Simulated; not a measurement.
# Si2SmAu2, r2SCAN: a self-consistent calculation at fixed positions

Program: an electronic-structure code (development build), plane waves with its own PAW datasets. The cell is a known structure type with other elements put in, then strained and with its atoms displaced. It was generated, and needn't be a real material.

## Input

Lengths are in Å, energies in eV and positions fractional. Keys for the starting density, mixing and convergence are left out.

```yaml
crystal:
  lattice:
    - [0.033372, 4.207084, -0.018547]
    - [4.258744, 0.033372, -0.028479]
    - [2.18257, 2.144007, -5.456133]
  atoms:
    - { symbol: Si, position: [0.364451, 0.316945, 0.261894] }
    - { symbol: Si, position: [0.591023, 0.543932, 0.833732] }
    - { symbol: Sm, position: [0.931061, 0.986028, 0.980367] }
    - { symbol: Au, position: [0.835337, 0.255446, 0.524013] }
    - { symbol: Au, position: [0.230496, 0.731941, 0.544066] }
kpoints:
  mp_grid: { grid: [5, 5, 4], shift: [0.0, 0.0, 0.0] }
magnetization:
  spin_polarized: false
scf:
  occupations: { method: fermi_dirac }
  lower_state_search: standard
hamiltonian:
  pseudopotentials: { kind: paw }
  xc: r2scan
basis:
  ecutwfc: 500
```

## Result

- Free energy: -35859.8772 eV per cell, -7171.9754 eV per atom (its zero depends on the PAW datasets)
- Energy extrapolated to zero smearing: -35859.7989 eV per cell
- Valence electrons: 62
- k-points at the start of the run: 51
- Spin: not polarised

Electrons near each atom are the smooth valence density's integral over a sphere (radii in Å: Si 1.40, Sm 1.40, Au 1.40). The spheres may overlap, only waves up to 11 Å⁻¹ are summed, and the values aren't ionic charges.

| Atom | Electrons |
|---|---|
| Si 1 | 3.78 |
| Si 2 | 3.55 |
| Sm 3 | 13.75 |
| Au 4 | 18.17 |
| Au 5 | 18.06 |

Long-wave Fourier components of the smooth valence density, as its integral over the cell times exp(-iG·r), in electrons:

| h k l | d, Å | Re | Im |
|---|---|---|---|
| 0 0 1 | 5.432 | -17.7 | 8.11 |
| 0 1 1 | 3.982 | 7.79 | 1.78 |
| 0 1 0 | 3.947 | 6.03 | -0.37 |
| 1 0 1 | 3.934 | -0.76 | 9.33 |
| 1 0 0 | 3.911 | 15.8 | 2.28 |
| 1 1 1 | 3.016 | -11.6 | 14.2 |
| 1 -1 0 | 2.969 | -11.9 | 7.80 |
| 0 1 2 | 2.777 | 9.21 | 2.09 |
| 1 0 2 | 2.756 | 10.1 | 2.15 |
| 0 1 -1 | 2.741 | 11.2 | 0.86 |
| 1 0 -1 | 2.733 | -0.15 | 2.65 |
| 0 0 2 | 2.716 | 25.7 | -5.97 |
| 1 1 2 | 2.655 | 22.4 | -5.98 |
| 1 1 0 | 2.620 | 25.2 | 0.64 |

This state isn't known to be the ground state.
